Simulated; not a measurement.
# Os2Ga8Eu2, PBE: a self-consistent calculation at fixed positions

Program: an electronic-structure code (development build), plane waves with its own PAW datasets. The cell is a stack of two films. It was generated, and needn't be a real material.

## Input

Lengths are in Å, energies in eV and positions fractional. Keys for the starting density, mixing and convergence are left out.

```yaml
crystal:
  lattice:
    - [4.496994, 0.040274, 0.069524]
    - [-0.631657, -4.416455, 0.021575]
    - [0.181936, -0.078774, 11.670725]
  atoms:
    - { symbol: Os, position: [0.754278, 0.603973, 0.298293] }
    - { symbol: Os, position: [0.97304, 0.372967, 0.04327] }
    - { symbol: Ga, position: [0.317727, 0.748211, 0.188895] }
    - { symbol: Ga, position: [0.859787, 0.8527, 0.078512] }
    - { symbol: Ga, position: [0.483005, 0.23949, 0.150972] }
    - { symbol: Ga, position: [0.895874, 0.115888, 0.286248] }
    - { symbol: Ga, position: [0.254114, 0.720589, 0.625453] }
    - { symbol: Ga, position: [0.277157, 0.158609, 0.890856] }
    - { symbol: Ga, position: [0.287275, 0.679788, 0.440051] }
    - { symbol: Ga, position: [0.264171, 0.208854, 0.706182] }
    - { symbol: Eu, position: [0.756079, 0.173417, 0.5342] }
    - { symbol: Eu, position: [0.798179, 0.739404, 0.800742] }
kpoints:
  mp_grid: { grid: [4, 4, 2], shift: [0.5, 0.5, 0.5] }
magnetization:
  spin_polarized: false
scf:
  occupations: { method: fermi_dirac }
  lower_state_search: "off"
hamiltonian:
  pseudopotentials: { kind: paw }
  xc: pbe
basis:
  ecutwfc: 420
```

## Result

- Free energy: -70551.2496 eV per cell, -5879.2708 eV per atom (its zero depends on the PAW datasets)
- Energy extrapolated to zero smearing: -70550.3679 eV per cell
- Valence electrons: 170
- k-points at the start of the run: 16
- Spin: not polarised

Electrons near each atom are the smooth valence density's integral over a sphere (radii in Å: Os 1.40, Ga 1.40, Eu 1.40). The spheres may overlap, only waves up to 11 Å⁻¹ are summed, and the values aren't ionic charges.

| Atom | Electrons |
|---|---|
| Os 1 | 15.05 |
| Os 2 | 15.00 |
| Ga 3 | 12.47 |
| Ga 4 | 12.67 |
| Ga 5 | 12.54 |
| Ga 6 | 12.57 |
| Ga 7 | 12.50 |
| Ga 8 | 12.24 |
| Ga 9 | 12.14 |
| Ga 10 | 12.49 |
| Eu 11 | 14.76 |
| Eu 12 | 14.75 |

Long-wave Fourier components of the smooth valence density, as its integral over the cell times exp(-iG·r), in electrons:

| h k l | d, Å | Re | Im |
|---|---|---|---|
| 0 0 1 | 11.666 | 5.51 | -15.7 |
| 0 0 2 | 5.833 | -13.3 | -18.7 |
| 1 0 0 | 4.444 | 11.4 | 0.29 |
| 0 1 0 | 4.410 | 3.84 | 2.40 |
| 1 0 1 | 4.199 | 28.5 | 3.44 |
| 0 1 1 | 4.145 | 7.82 | -2.43 |
| 1 0 -1 | 4.109 | -9.43 | 3.25 |
| 0 1 -1 | 4.106 | -2.78 | -16.4 |
| 0 0 3 | 3.889 | -8.08 | -2.12 |
| 1 0 2 | 3.592 | -1.61 | 3.93 |
| 0 1 2 | 3.542 | -6.34 | -13.0 |
| 0 1 -2 | 3.494 | 2.35 | -6.99 |
| 1 0 -2 | 3.481 | 16.8 | -4.81 |
| 1 -1 0 | 3.397 | 0.64 | 0.82 |

This state isn't known to be the ground state.
